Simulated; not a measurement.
# Sr4Re4Sn2, a composed functional: a self-consistent calculation at fixed positions

Program: an electronic-structure code (development build), plane waves with its own PAW datasets. The cell is a known structure type with other elements put in, at an estimated volume. It was generated, and needn't be a real material.

## Input

Lengths are in Å, energies in eV and positions fractional. Keys for the starting density, mixing and convergence are left out.

```yaml
crystal:
  lattice:
    - [0.0, 6.09117037, 0.0]
    - [5.2923034, -3.04558468, 0.0]
    - [1.98264259, 0.0, -8.14548364]
  atoms:
    - { symbol: Sr, position: [0.49104, 0.70288, 0.64786] }
    - { symbol: Sr, position: [0.78816, 0.29712, 0.85214] }
    - { symbol: Sr, position: [0.50896, 0.29712, 0.35214] }
    - { symbol: Sr, position: [0.21184, 0.70288, 0.14786] }
    - { symbol: Re, position: [0.2688, 0.26626, 0.99699] }
    - { symbol: Re, position: [0.00254, 0.73374, 0.50301] }
    - { symbol: Re, position: [0.7312, 0.73374, 0.00301] }
    - { symbol: Re, position: [0.99746, 0.26626, 0.49699] }
    - { symbol: Sn, position: [0.1345, 0.0, 0.75] }
    - { symbol: Sn, position: [0.8655, 0.0, 0.25] }
kpoints:
  mp_grid: { grid: [4, 4, 3], shift: [0.0, 0.0, 0.0] }
magnetization:
  spin_polarized: false
scf:
  occupations: { method: fermi_dirac, width: 0.049 }
  lower_state_search: "off"
hamiltonian:
  pseudopotentials: { kind: paw }
  xc:
    exchange: { pbe: { weight: 1.0, kappa: 1.03, mu: 0.2699 } }
    correlation: lda
basis:
  ecutwfc: 420
```

## Result

- Free energy: -70879.4889 eV per cell, -7087.9489 eV per atom (its zero depends on the PAW datasets)
- Energy extrapolated to zero smearing: -70879.4399 eV per cell
- Valence electrons: 128
- k-points at the start of the run: 17
- Spin: not polarised

Electrons near each atom are the smooth valence density's integral over a sphere (radii in Å: Sr 1.40, Re 1.40, Sn 1.40). The spheres may overlap, only waves up to 11 Å⁻¹ are summed, and the values aren't ionic charges.

| Atom | Electrons |
|---|---|
| Sr 1 | 8.14 |
| Sr 2 | 8.14 |
| Sr 3 | 8.14 |
| Sr 4 | 8.14 |
| Re 5 | 13.51 |
| Re 6 | 13.51 |
| Re 7 | 13.51 |
| Re 8 | 13.51 |
| Sn 9 | 12.48 |
| Sn 10 | 12.48 |

Long-wave Fourier components of the smooth valence density, as its integral over the cell times exp(-iG·r), in electrons:

| h k l | d, Å | Re | Im |
|---|---|---|---|
| 1 0 0 | 5.241 | 25.5 | 0.00 |
| 1 -1 0 | 5.241 | 25.5 | 0.00 |
| 0 1 0 | 5.142 | 9.07 | 0.00 |
| 1 0 1 | 4.671 | -9.23 | 0.00 |
| 1 -1 -1 | 4.671 | 9.23 | 0.00 |
| 1 -1 1 | 4.184 | 21.5 | 0.00 |
| 1 0 -1 | 4.184 | -21.5 | 0.00 |
| 0 0 2 | 4.073 | 15.6 | 0.00 |
| 0 1 2 | 3.639 | 1.26 | 0.00 |
| 1 0 2 | 3.422 | -3.15 | 0.00 |
| 1 -1 -2 | 3.422 | -3.15 | 0.00 |
| 2 -1 0 | 3.046 | -10.1 | 0.00 |
| 1 -1 2 | 3.043 | 14.3 | 0.00 |
| 1 0 -2 | 3.043 | 14.3 | 0.00 |

This state isn't known to be the ground state.
